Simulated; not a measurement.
# Cd2Ti2, r2SCAN: a self-consistent calculation at fixed positions

Program: an electronic-structure code (development build), plane waves with its own PAW datasets. The cell is a known structure type with other elements put in, then strained and with its atoms displaced. It was generated, and needn't be a real material.

## Input

Lengths are in Å, energies in eV and positions fractional. Keys for the starting density, mixing and convergence are left out.

```yaml
crystal:
  lattice:
    - [-0.046921, 3.790461, -0.011862]
    - [3.750043, -0.046921, 0.028409]
    - [1.809258, 1.889433, -5.401758]
  atoms:
    - { symbol: Cd, position: [0.106976, 0.09851, 0.801231] }
    - { symbol: Cd, position: [0.942738, 0.943969, 0.224473] }
    - { symbol: Ti, position: [0.293173, 0.336133, 0.352246] }
    - { symbol: Ti, position: [0.691171, 0.651133, 0.643083] }
kpoints:
  mp_grid: { grid: [5, 5, 4], shift: [0.0, 0.5, 0.5] }
magnetization:
  spin_polarized: false
scf:
  occupations: { method: cold, width: 0.055 }
  lower_state_search: "off"
hamiltonian:
  pseudopotentials: { kind: paw }
  xc: r2scan
basis:
  ecutwfc: 500
```

## Result

- Free energy: -21540.6546 eV per cell, -5385.1636 eV per atom (its zero depends on the PAW datasets)
- Energy extrapolated to zero smearing: -21540.6544 eV per cell
- Valence electrons: 64
- k-points at the start of the run: 50
- Spin: not polarised

Electrons near each atom are the smooth valence density's integral over a sphere (radii in Å: Cd 1.40, Ti 1.40). The spheres may overlap, only waves up to 11 Å⁻¹ are summed, and the values aren't ionic charges.

| Atom | Electrons |
|---|---|
| Cd 1 | 19.25 |
| Cd 2 | 19.42 |
| Ti 3 | 10.95 |
| Ti 4 | 10.94 |

Long-wave Fourier components of the smooth valence density, as its integral over the cell times exp(-iG·r), in electrons:

| h k l | d, Å | Re | Im |
|---|---|---|---|
| 0 0 1 | 5.410 | -4.11 | -0.85 |
| 1 0 1 | 3.583 | 10.8 | -5.44 |
| 1 0 0 | 3.570 | 20.6 | -4.33 |
| 0 1 0 | 3.559 | 17.2 | -3.91 |
| 0 1 1 | 3.526 | 14.0 | -4.49 |
| 0 0 2 | 2.705 | -24.9 | 3.47 |
| 1 -1 0 | 2.699 | 37.4 | -0.44 |
| 1 1 1 | 2.633 | 34.1 | -6.99 |
| 1 0 2 | 2.620 | 0.37 | 5.13 |
| 0 1 -1 | 2.619 | 7.02 | 0.61 |
| 1 0 -1 | 2.604 | 5.50 | 0.90 |
| 0 1 2 | 2.579 | -1.03 | 4.80 |
| 1 -1 1 | 2.430 | 1.31 | -0.73 |
| 1 -1 -1 | 2.400 | -4.76 | 0.32 |

This state isn't known to be the ground state.
